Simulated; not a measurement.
# Sn4F10O2, PBE: a self-consistent calculation at fixed positions

Program: an electronic-structure code (development build), plane waves with its own PAW datasets. The cell is a slab in vacuum. It was generated, and needn't be a real material.

## Input

Lengths are in Å, energies in eV and positions fractional. Keys for the starting density, mixing and convergence are left out.

```yaml
crystal:
  lattice:
    - [5.610452, 0.0, 0.0]
    - [-0.422505, 11.054451, 0.0]
    - [0.0, 0.0, 15.925195]
  atoms:
    - { symbol: Sn, position: [0.628783, 0.59933, 0.059422] }
    - { symbol: Sn, position: [0.964914, 0.983108, 0.230346] }
    - { symbol: Sn, position: [0.781633, 0.294701, 0.142058] }
    - { symbol: Sn, position: [0.426584, 0.964694, 0.005995] }
    - { symbol: F, position: [0.500813, 0.216602, 0.20197] }
    - { symbol: F, position: [0.122586, 0.402082, 0.071416] }
    - { symbol: F, position: [0.831834, 0.393553, 0.222942] }
    - { symbol: F, position: [0.755208, 0.160301, 0.06288] }
    - { symbol: F, position: [0.944456, 0.619974, 0.115415] }
    - { symbol: F, position: [0.334615, 0.168175, 0.027243] }
    - { symbol: F, position: [0.660579, 0.961656, 0.149339] }
    - { symbol: F, position: [0.617163, 0.792464, 0.023507] }
    - { symbol: F, position: [0.433071, 0.619322, 0.167541] }
    - { symbol: F, position: [0.18275, 0.978913, 0.124471] }
    - { symbol: O, position: [0.605618, 0.39892, 0.069576] }
    - { symbol: O, position: [0.029657, 0.164014, 0.222819] }
kpoints:
  mp_grid: { grid: [3, 2, 1], shift: [0.5, 0.0, 0.0] }
magnetization:
  spin_polarized: false
scf:
  occupations: { method: fermi_dirac }
  lower_state_search: "off"
hamiltonian:
  pseudopotentials: { kind: paw }
  xc: pbe
basis:
  ecutwfc: 420
```

## Result

- Free energy: -33305.1747 eV per cell, -2081.5734 eV per atom (its zero depends on the PAW datasets)
- Energy extrapolated to zero smearing: -33304.9306 eV per cell
- Valence electrons: 138
- k-points at the start of the run: 4
- Spin: not polarised

Electrons near each atom are the smooth valence density's integral over a sphere (radii in Å: Sn 1.40, F 0.96, O 0.95). The spheres may overlap, only waves up to 11 Å⁻¹ are summed, and the values aren't ionic charges.

| Atom | Electrons |
|---|---|
| Sn 1 | 12.10 |
| Sn 2 | 12.16 |
| Sn 3 | 13.23 |
| Sn 4 | 11.80 |
| F 5 | 6.63 |
| F 6 | 6.49 |
| F 7 | 6.84 |
| F 8 | 6.68 |
| F 9 | 6.63 |
| F 10 | 6.52 |
| F 11 | 6.64 |
| F 12 | 6.64 |
| F 13 | 6.60 |
| F 14 | 6.67 |
| O 15 | 5.51 |
| O 16 | 5.42 |

Long-wave Fourier components of the smooth valence density, as its integral over the cell times exp(-iG·r), in electrons:

| h k l | d, Å | Re | Im |
|---|---|---|---|
| 0 0 1 | 15.925 | 90.1 | -80.8 |
| 0 1 0 | 11.055 | 12.3 | -17.9 |
| 0 1 1 | 9.081 | -13.3 | -11.3 |
| 0 1 -1 | 9.081 | 21.2 | 0.17 |
| 0 0 2 | 7.963 | 10.2 | -77.8 |
| 0 1 2 | 6.461 | -15.4 | 18.1 |
| 0 1 -2 | 6.461 | 7.15 | 6.77 |
| 1 0 0 | 5.606 | -10.8 | 24.5 |
| 0 2 0 | 5.527 | 12.9 | -3.71 |
| 0 0 3 | 5.308 | -13.2 | -27.0 |
| 1 0 1 | 5.288 | -1.58 | 5.03 |
| 1 0 -1 | 5.288 | -40.0 | 21.9 |
| 0 2 1 | 5.222 | 4.90 | -11.3 |
| 0 2 -1 | 5.222 | 9.11 | 3.38 |

This state isn't known to be the ground state.
